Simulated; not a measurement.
# Zn2W2O8, PBE with spin-orbit coupling: a self-consistent calculation at fixed positions

Program: an electronic-structure code (development build), plane waves with its own PAW datasets. The cell is strained, with displaced atoms. It was generated, and needn't be a real material.

## Input

Lengths are in Å, energies in eV and positions fractional. Keys for the starting density, mixing and convergence are left out.

```yaml
crystal:
  lattice:
    - [4.59908627, -0.06352456, -0.00837973]
    - [-0.07742973, 5.64605435, 0.05636844]
    - [-0.06209742, 0.04928407, 5.01738162]
  atoms:
    - { symbol: Zn, position: [0.50645988, 0.69249407, 0.2544941] }
    - { symbol: Zn, position: [0.50352945, 0.31587886, 0.74683515] }
    - { symbol: W, position: [0.00200775, 0.18323733, 0.25516252] }
    - { symbol: W, position: [0.99365878, 0.82373438, 0.75029605] }
    - { symbol: O, position: [0.24603412, 0.36215338, 0.38397829] }
    - { symbol: O, position: [0.7544761, 0.35652534, 0.10808591] }
    - { symbol: O, position: [0.75699913, 0.64252899, 0.61451204] }
    - { symbol: O, position: [0.24533499, 0.64740019, 0.88684076] }
    - { symbol: O, position: [0.20777913, 0.89617028, 0.47623404] }
    - { symbol: O, position: [0.80174534, 0.88477138, 0.02446804] }
    - { symbol: O, position: [0.79956227, 0.10860841, 0.51999939] }
    - { symbol: O, position: [0.20184954, 0.1039274, 0.97615885] }
kpoints:
  mp_grid: { grid: [4, 3, 4], shift: [0.0, 0.0, 0.5] }
magnetization:
  noncollinear: true
  spin_orbit: true
scf:
  occupations: { method: cold, width: 0.0457 }
hamiltonian:
  pseudopotentials: { kind: paw_fr }
  xc: pbe
basis:
  ecutwfc: 420
```

## Result

- Free energy: -31993.6108 eV per cell, -2666.1342 eV per atom (its zero depends on the PAW datasets)
- Energy extrapolated to zero smearing: -31993.6108 eV per cell
- Valence electrons: 100
- k-points at the start of the run: 24
- Spin: spinor wavefunctions, with every site's spin moment under 0.01 μB

Electrons near each atom are the smooth valence density's integral over a sphere (radii in Å: Zn 1.40, W 1.40, O 0.95). The spheres may overlap, only waves up to 11 Å⁻¹ are summed, and the values aren't ionic charges.

| Atom | Electrons |
|---|---|
| Zn 1 | 11.12 |
| Zn 2 | 11.08 |
| W 3 | 15.61 |
| W 4 | 15.63 |
| O 5 | 6.00 |
| O 6 | 5.92 |
| O 7 | 6.02 |
| O 8 | 5.91 |
| O 9 | 5.95 |
| O 10 | 6.00 |
| O 11 | 6.03 |
| O 12 | 5.93 |

Long-wave Fourier components of the smooth valence density, as its integral over the cell times exp(-iG·r), in electrons:

| h k l | d, Å | Re | Im |
|---|---|---|---|
| 0 1 0 | 5.644 | 5.08 | 0.38 |
| 0 0 1 | 5.016 | -0.56 | -0.05 |
| 1 0 0 | 4.597 | 7.32 | 0.73 |
| 0 1 1 | 3.786 | -7.38 | 0.35 |
| 0 1 -1 | 3.713 | 7.14 | 0.57 |
| 1 -1 0 | 3.613 | 18.7 | -0.22 |
| 1 1 0 | 3.518 | 17.5 | -0.76 |
| 1 0 -1 | 3.413 | 0.69 | 0.04 |
| 1 0 1 | 3.366 | 0.04 | 0.11 |
| 1 -1 -1 | 2.965 | -28.1 | -1.05 |
| 1 -1 1 | 2.900 | 27.6 | -0.55 |
| 1 1 1 | 2.882 | -27.4 | 1.27 |
| 1 1 -1 | 2.878 | 27.0 | -0.77 |
| 0 2 0 | 2.822 | -20.4 | 1.14 |

This state isn't known to be the ground state.
